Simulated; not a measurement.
# Na2, PBE: a self-consistent calculation at fixed positions

Program: an electronic-structure code (development build), plane waves with its own PAW datasets. The cell is a known structure type with other elements put in, then strained and with its atoms displaced. It was generated, and needn't be a real material.

## Input

Lengths are in Å, energies in eV and positions fractional. Keys for the starting density, mixing and convergence are left out.

```yaml
crystal:
  lattice:
    - [0.010315, 2.733358, 2.767541]
    - [2.765156, -4.0e-05, 2.777896]
    - [2.806196, 2.784753, -0.04108]
  atoms:
    - { symbol: Na, position: [0.060236, 0.958899, 0.962488] }
    - { symbol: Na, position: [0.518525, 0.522979, 0.420907] }
kpoints:
  mp_grid: { grid: [6, 6, 6], shift: [0.0, 0.0, 0.5] }
magnetization:
  spin_polarized: false
scf:
  occupations: { method: gaussian, width: 0.0271 }
  lower_state_search: "off"
hamiltonian:
  pseudopotentials: { kind: paw }
  xc: pbe
basis:
  ecutwfc: 420
```

## Result

- Free energy: -2971.7093 eV per cell, -1485.8547 eV per atom (its zero depends on the PAW datasets)
- Energy extrapolated to zero smearing: -2971.7093 eV per cell
- Valence electrons: 18
- k-points at the start of the run: 108
- Spin: not polarised

Electrons near each atom are the smooth valence density's integral over a sphere (radii in Å: Na 1.40). The spheres may overlap, only waves up to 11 Å⁻¹ are summed, and the values aren't ionic charges.

| Atom | Electrons |
|---|---|
| Na 1 | 8.42 |
| Na 2 | 8.42 |

Long-wave Fourier components of the smooth valence density, as its integral over the cell times exp(-iG·r), in electrons:

| h k l | d, Å | Re | Im |
|---|---|---|---|
| 0 0 1 | 3.259 | 0.63 | -1.65 |
| 1 1 1 | 3.195 | 0.14 | -0.80 |
| 0 1 0 | 3.195 | -0.15 | 2.69 |
| 1 0 0 | 3.179 | -0.43 | -1.70 |
| 1 1 0 | 2.793 | 12.5 | -2.42 |
| 0 1 1 | 2.780 | 11.6 | 5.23 |
| 1 0 1 | 2.758 | 12.2 | 1.46 |
| 1 0 -1 | 1.981 | 8.64 | -6.09 |
| 0 1 -1 | 1.981 | 9.52 | -3.04 |
| 1 1 2 | 1.976 | 8.88 | 5.35 |
| 1 2 1 | 1.960 | 10.1 | 2.40 |
| 2 1 1 | 1.945 | 10.2 | -0.73 |
| 1 -1 0 | 1.940 | 9.38 | -2.95 |
| 1 1 -1 | 1.698 | 0.97 | 1.56 |

This state isn't known to be the ground state.
